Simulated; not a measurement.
# Rh, PBEsol: a self-consistent calculation at fixed positions

Program: an electronic-structure code (development build), plane waves with its own PAW datasets. The system is an isolated atom, molecule or cluster in a periodic box.

## Input

Lengths are in Å, energies in eV and positions fractional. Keys for the starting density, mixing and convergence are left out.

```yaml
crystal:
  lattice:
    - [7.804488, 0.0, 0.0]
    - [0.0, 8.237885, 0.0]
    - [0.0, 0.0, 7.890219]
  atoms:
    - { symbol: Rh, position: [0.5, 0.5, 0.5], spin: 3.0 }
kpoints:
  mp_grid: { grid: [1, 1, 1], shift: [0.0, 0.0, 0.0] }
magnetization:
  spin_polarized: true
scf:
  occupations: { method: gaussian, width: 0.0962 }
hamiltonian:
  pseudopotentials: { kind: paw }
  xc: pbesol
basis:
  ecutwfc: 420
```

## Result

- Free energy: -6332.1073 eV per cell, -6332.1073 eV per atom (its zero depends on the PAW datasets)
- Energy extrapolated to zero smearing: -6332.1030 eV per cell
- Valence electrons: 17
- k-points at the start of the run: 1 (the crystal's symmetry wasn't imposed)
- Spin: collinear
- Total spin moment of the cell: about 3.0 μB

Electrons near each atom are the smooth valence density's integral over a sphere (radii in Å: Rh 1.40). The spheres may overlap, only waves up to 11 Å⁻¹ are summed, and the values aren't ionic charges. The spin moments are the program's own, from other spheres that don't overlap.

| Atom | Electrons | Spin moment, μB |
|---|---|---|
| Rh 1 | 15.57 | 2.92 |

Long-wave Fourier components of the smooth valence density, as its integral over the cell times exp(-iG·r), in electrons:

| h k l | d, Å | Re | Im |
|---|---|---|---|
| 0 1 0 | 8.238 | -15.8 | 0.00 |
| 0 0 1 | 7.890 | -15.7 | 0.00 |
| 1 0 0 | 7.804 | -15.7 | 0.00 |
| 0 1 1 | 5.698 | 14.7 | 0.00 |
| 0 1 -1 | 5.698 | 14.7 | 0.00 |
| 1 1 0 | 5.666 | 14.7 | 0.00 |
| 1 -1 0 | 5.666 | 14.7 | 0.00 |
| 1 0 1 | 5.549 | 14.6 | 0.00 |
| 1 0 -1 | 5.549 | 14.6 | 0.00 |
| 1 1 1 | 4.602 | -13.7 | 0.00 |
| 1 1 -1 | 4.602 | -13.7 | 0.00 |
| 1 -1 1 | 4.602 | -13.7 | 0.00 |
| 1 -1 -1 | 4.602 | -13.7 | 0.00 |
| 0 2 0 | 4.119 | 13.0 | 0.00 |

This state isn't known to be the ground state.
